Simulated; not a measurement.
# Ag2Y, PBE: a self-consistent calculation at fixed positions

Program: an electronic-structure code (development build), plane waves with its own PAW datasets. The cell is a known structure type with other elements put in, at an estimated volume. It was generated, and needn't be a real material.

## Input

Lengths are in Å, energies in eV and positions fractional. Keys for the starting density, mixing and convergence are left out.

```yaml
crystal:
  lattice:
    - [4.922481, 0.0, 0.0]
    - [-2.46124, 4.262997, 0.0]
    - [0.0, 0.0, 3.218864]
  atoms:
    - { symbol: Ag, position: [0.3333, 0.6667, 0.5] }
    - { symbol: Ag, position: [0.6666, 0.3333, 0.5] }
    - { symbol: "Y", position: [0.0, 0.0, 0.0] }
kpoints:
  mp_grid: { grid: [4, 4, 6], shift: [0.0, 0.0, 0.5] }
magnetization:
  spin_polarized: false
scf:
  occupations: { method: fermi_dirac }
  lower_state_search: "off"
hamiltonian:
  pseudopotentials: { kind: paw }
  xc: pbe
basis:
  ecutwfc: 420
```

## Result

- Free energy: -19030.5979 eV per cell, -6343.5326 eV per atom (its zero depends on the PAW datasets)
- Energy extrapolated to zero smearing: -19030.5547 eV per cell
- Valence electrons: 49
- k-points at the start of the run: 21
- Spin: not polarised

Electrons near each atom are the smooth valence density's integral over a sphere (radii in Å: Ag 1.40, Y 1.40). The spheres may overlap, only waves up to 11 Å⁻¹ are summed, and the values aren't ionic charges.

| Atom | Electrons |
|---|---|
| Ag 1 | 18.07 |
| Ag 2 | 18.07 |
| Y 3 | 8.82 |

Long-wave Fourier components of the smooth valence density, as the integral over the cell of the density times exp(-iG·r), in electrons:

| h k l | d, Å | Re | Im |
|---|---|---|---|
| 0 1 0 | 4.263 | -8.13 | 0.00 |
| 1 -1 0 | 4.263 | -8.14 | 0.00 |
| 1 0 0 | 4.263 | -8.14 | 0.00 |
| 0 0 1 | 3.219 | -21.0 | 0.00 |
| 0 1 1 | 2.569 | 15.3 | 0.00 |
| 0 1 -1 | 2.569 | 15.3 | 0.00 |
| 1 0 1 | 2.569 | 15.3 | 0.00 |
| 1 0 -1 | 2.569 | 15.3 | 0.00 |
| 1 -1 1 | 2.569 | 15.3 | 0.00 |
| 1 -1 -1 | 2.569 | 15.3 | 0.00 |
| 1 -2 0 | 2.461 | 25.3 | 0.01 |
| 1 1 0 | 2.461 | 25.3 | 0.01 |
| 2 -1 0 | 2.461 | 25.3 | 0.01 |
| 0 2 0 | 2.131 | -5.82 | 0.00 |

This state isn't known to be the ground state.
